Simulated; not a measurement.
# Sn8Zn8, r2SCAN: a self-consistent calculation at fixed positions

Program: an electronic-structure code (development build), plane waves with its own PAW datasets. The cell is a known structure type with other elements put in, at an estimated volume. It was generated, and needn't be a real material.

## Input

Lengths are in Å, energies in eV and positions fractional. Keys for the starting density, mixing and convergence are left out.

```yaml
crystal:
  lattice:
    - [5.941348, 0.0, 0.0]
    - [0.0, 7.638201, 0.0]
    - [0.0, 0.0, 7.934707]
  atoms:
    - { symbol: Sn, position: [0.13827, 0.07273, 0.10086] }
    - { symbol: Sn, position: [0.36173, 0.92727, 0.60086] }
    - { symbol: Sn, position: [0.63827, 0.42727, 0.89914] }
    - { symbol: Sn, position: [0.86173, 0.57273, 0.39914] }
    - { symbol: Sn, position: [0.86173, 0.92727, 0.89914] }
    - { symbol: Sn, position: [0.63827, 0.07273, 0.39914] }
    - { symbol: Sn, position: [0.36173, 0.57273, 0.10086] }
    - { symbol: Sn, position: [0.13827, 0.42727, 0.60086] }
    - { symbol: Zn, position: [0.54016, 0.61934, 0.63509] }
    - { symbol: Zn, position: [0.95984, 0.38066, 0.13509] }
    - { symbol: Zn, position: [0.04016, 0.88066, 0.36491] }
    - { symbol: Zn, position: [0.45984, 0.11934, 0.86491] }
    - { symbol: Zn, position: [0.45984, 0.38066, 0.36491] }
    - { symbol: Zn, position: [0.04016, 0.61934, 0.86491] }
    - { symbol: Zn, position: [0.95984, 0.11934, 0.63509] }
    - { symbol: Zn, position: [0.54016, 0.88066, 0.13509] }
kpoints:
  mp_grid: { grid: [3, 3, 3], shift: [0.5, 0.0, 0.5] }
magnetization:
  spin_polarized: false
scf:
  occupations: { method: gaussian, width: 0.1619 }
  lower_state_search: "off"
hamiltonian:
  pseudopotentials: { kind: paw }
  xc: r2scan
basis:
  ecutwfc: 500
```

## Result

- Free energy: -74908.4260 eV per cell, -4681.7766 eV per atom (its zero depends on the PAW datasets)
- Energy extrapolated to zero smearing: -74908.3647 eV per cell
- Valence electrons: 208
- k-points at the start of the run: 8
- Spin: not polarised

Electrons near each atom are the smooth valence density's integral over a sphere (radii in Å: Sn 1.40, Zn 1.40). The spheres may overlap, only waves up to 11 Å⁻¹ are summed, and the values aren't ionic charges.

| Atom | Electrons |
|---|---|
| Sn 1 | 12.44 |
| Sn 2 | 12.44 |
| Sn 3 | 12.44 |
| Sn 4 | 12.44 |
| Sn 5 | 12.44 |
| Sn 6 | 12.44 |
| Sn 7 | 12.44 |
| Sn 8 | 12.44 |
| Zn 9 | 11.25 |
| Zn 10 | 11.25 |
| Zn 11 | 11.25 |
| Zn 12 | 11.25 |
| Zn 13 | 11.25 |
| Zn 14 | 11.25 |
| Zn 15 | 11.25 |
| Zn 16 | 11.25 |

Long-wave Fourier components of the smooth valence density, as its integral over the cell times exp(-iG·r), in electrons:

| h k l | d, Å | Re | Im |
|---|---|---|---|
| 1 1 1 | 4.037 | 1.45 | 0.00 |
| 1 1 -1 | 4.037 | 1.45 | 0.00 |
| 1 -1 1 | 4.037 | 1.45 | 0.00 |
| 1 -1 -1 | 4.037 | 1.45 | 0.00 |
| 0 0 2 | 3.967 | 14.2 | 0.00 |
| 0 2 0 | 3.819 | 52.9 | 0.00 |
| 0 2 1 | 3.441 | 20.0 | 0.00 |
| 0 2 -1 | 3.441 | -20.0 | 0.00 |
| 1 0 2 | 3.299 | -33.8 | 0.00 |
| 1 0 -2 | 3.299 | 33.8 | 0.00 |
| 1 1 2 | 3.029 | -62.2 | 0.00 |
| 1 1 -2 | 3.029 | 62.2 | 0.00 |
| 1 -1 2 | 3.029 | 62.2 | 0.00 |
| 1 -1 -2 | 3.029 | -62.2 | 0.00 |

This state isn't known to be the ground state.
